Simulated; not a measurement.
# Ba2Mg4Si4, r2SCAN: a self-consistent calculation at fixed positions

Program: an electronic-structure code (development build), plane waves with its own PAW datasets. The cell is strained, with displaced atoms. It was generated, and needn't be a real material.

## Input

Lengths are in Å, energies in eV and positions fractional. Keys for the starting density, mixing and convergence are left out.

```yaml
crystal:
  lattice:
    - [-2.341073, 2.240534, 5.412631]
    - [4.490274, -0.027036, -0.069116]
    - [2.287001, 6.716148, -5.433016]
  atoms:
    - { symbol: Ba, position: [0.99098, 0.036874, 0.979043] }
    - { symbol: Ba, position: [0.536871, 0.984674, 0.529231] }
    - { symbol: Mg, position: [0.146964, 0.265168, 0.649915] }
    - { symbol: Mg, position: [0.596652, 0.25484, 0.150663] }
    - { symbol: Mg, position: [0.348598, 0.733517, 0.870022] }
    - { symbol: Mg, position: [0.806088, 0.714773, 0.332905] }
    - { symbol: Si, position: [0.060557, 0.411628, 0.304576] }
    - { symbol: Si, position: [0.600347, 0.427246, 0.807852] }
    - { symbol: Si, position: [0.41242, 0.583411, 0.20653] }
    - { symbol: Si, position: [0.912437, 0.625406, 0.703029] }
kpoints:
  mp_grid: { grid: [3, 5, 2], shift: [0.0, 0.5, 0.0] }
magnetization:
  spin_polarized: false
scf:
  occupations: { method: fermi_dirac }
  lower_state_search: "off"
hamiltonian:
  pseudopotentials: { kind: paw }
  xc: r2scan
basis:
  ecutwfc: 500
```

## Result

- Free energy: -22192.1054 eV per cell, -2219.2105 eV per atom (its zero depends on the PAW datasets)
- Energy extrapolated to zero smearing: -22192.0627 eV per cell
- Valence electrons: 76
- k-points at the start of the run: 16
- Spin: not polarised

Electrons near each atom are the smooth valence density's integral over a sphere (radii in Å: Ba 1.40, Mg 1.40, Si 1.40). The spheres may overlap, only waves up to 11 Å⁻¹ are summed, and the values aren't ionic charges.

| Atom | Electrons |
|---|---|
| Ba 1 | 7.48 |
| Ba 2 | 7.47 |
| Mg 3 | 9.09 |
| Mg 4 | 9.18 |
| Mg 5 | 9.10 |
| Mg 6 | 9.27 |
| Si 7 | 3.29 |
| Si 8 | 3.51 |
| Si 9 | 3.52 |
| Si 10 | 3.56 |

Long-wave Fourier components of the smooth valence density, as the integral over the cell of the density times exp(-iG·r), in electrons:

| h k l | d, Å | Re | Im |
|---|---|---|---|
| 0 0 1 | 8.283 | 1.78 | 1.27 |
| 1 0 0 | 5.587 | -3.44 | 1.80 |
| 1 0 -1 | 5.381 | -18.1 | -6.41 |
| 1 -1 -1 | 4.189 | 8.75 | -0.17 |
| 0 0 2 | 4.141 | -6.31 | -0.37 |
| 1 0 1 | 4.127 | 12.9 | 0.65 |
| 0 1 0 | 4.098 | -0.15 | -0.37 |
| 1 -1 0 | 3.982 | 2.60 | 2.42 |
| 0 1 1 | 3.906 | 0.83 | 2.11 |
| 1 0 -2 | 3.887 | 1.23 | -4.29 |
| 1 -1 -2 | 3.534 | -0.89 | 4.30 |
| 0 1 -1 | 3.478 | -0.08 | -2.00 |
| 1 -1 1 | 3.190 | -16.4 | -2.92 |
| 0 1 2 | 3.151 | -13.8 | -2.35 |

This state isn't known to be the ground state.
